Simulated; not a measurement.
# BO3, r2SCAN: a self-consistent calculation at fixed positions

Program: an electronic-structure code (development build), plane waves with its own PAW datasets. The system is an isolated atom, molecule or cluster in a periodic box.

## Input

Lengths are in Å, energies in eV and positions fractional. Keys for the starting density, mixing and convergence are left out.

```yaml
crystal:
  lattice:
    - [9.091497, 0.0, 0.0]
    - [0.0, 9.942081, 0.0]
    - [0.0, 0.0, 9.873477]
  atoms:
    - { symbol: B, position: [0.537988722, 0.468341093, 0.516629892] }
    - { symbol: O, position: [0.559769025, 0.597432539, 0.456323712] }
    - { symbol: O, position: [0.466332017, 0.402567461, 0.40536465] }
    - { symbol: O, position: [0.440230975, 0.486129023, 0.59463535] }
kpoints:
  mp_grid: { grid: [1, 1, 1], shift: [0.0, 0.0, 0.0] }
magnetization:
  spin_polarized: false
scf:
  occupations: { method: fermi_dirac }
  lower_state_search: "off"
hamiltonian:
  pseudopotentials: { kind: paw }
  xc: r2scan
total_charge: 1
basis:
  ecutwfc: 500
```

## Result

- Free energy: -1842.2257 eV per cell, -460.5564 eV per atom (its zero depends on the PAW datasets)
- Energy extrapolated to zero smearing: -1842.0839 eV per cell
- Valence electrons: 20
- k-points at the start of the run: 1
- Spin: not polarised

Electrons near each atom are the smooth valence density's integral over a sphere (radii in Å: B 1.15, O 0.95). The spheres may overlap, only waves up to 11 Å⁻¹ are summed, and the values aren't ionic charges.

| Atom | Electrons |
|---|---|
| B 1 | 5.64 |
| O 2 | 5.31 |
| O 3 | 5.30 |
| O 4 | 5.64 |

Long-wave Fourier components of the smooth valence density, as its integral over the cell times exp(-iG·r), in electrons:

| h k l | d, Å | Re | Im |
|---|---|---|---|
| 0 1 0 | 9.942 | -17.2 | -0.87 |
| 0 0 1 | 9.873 | -17.1 | -1.32 |
| 1 0 0 | 9.091 | -18.2 | -0.82 |
| 0 1 1 | 7.006 | 14.1 | 0.79 |
| 0 1 -1 | 7.006 | 15.3 | -0.14 |
| 1 1 0 | 6.709 | 13.7 | 1.90 |
| 1 -1 0 | 6.709 | 17.6 | 0.01 |
| 1 0 1 | 6.688 | 16.6 | 1.64 |
| 1 0 -1 | 6.688 | 14.6 | -0.99 |
| 1 1 1 | 5.549 | -12.1 | -0.88 |
| 1 1 -1 | 5.549 | -11.3 | -0.96 |
| 1 -1 1 | 5.549 | -16.7 | -1.16 |
| 1 -1 -1 | 5.549 | -13.4 | 1.02 |
| 0 2 0 | 4.971 | 10.4 | 1.53 |

This state isn't known to be the ground state.
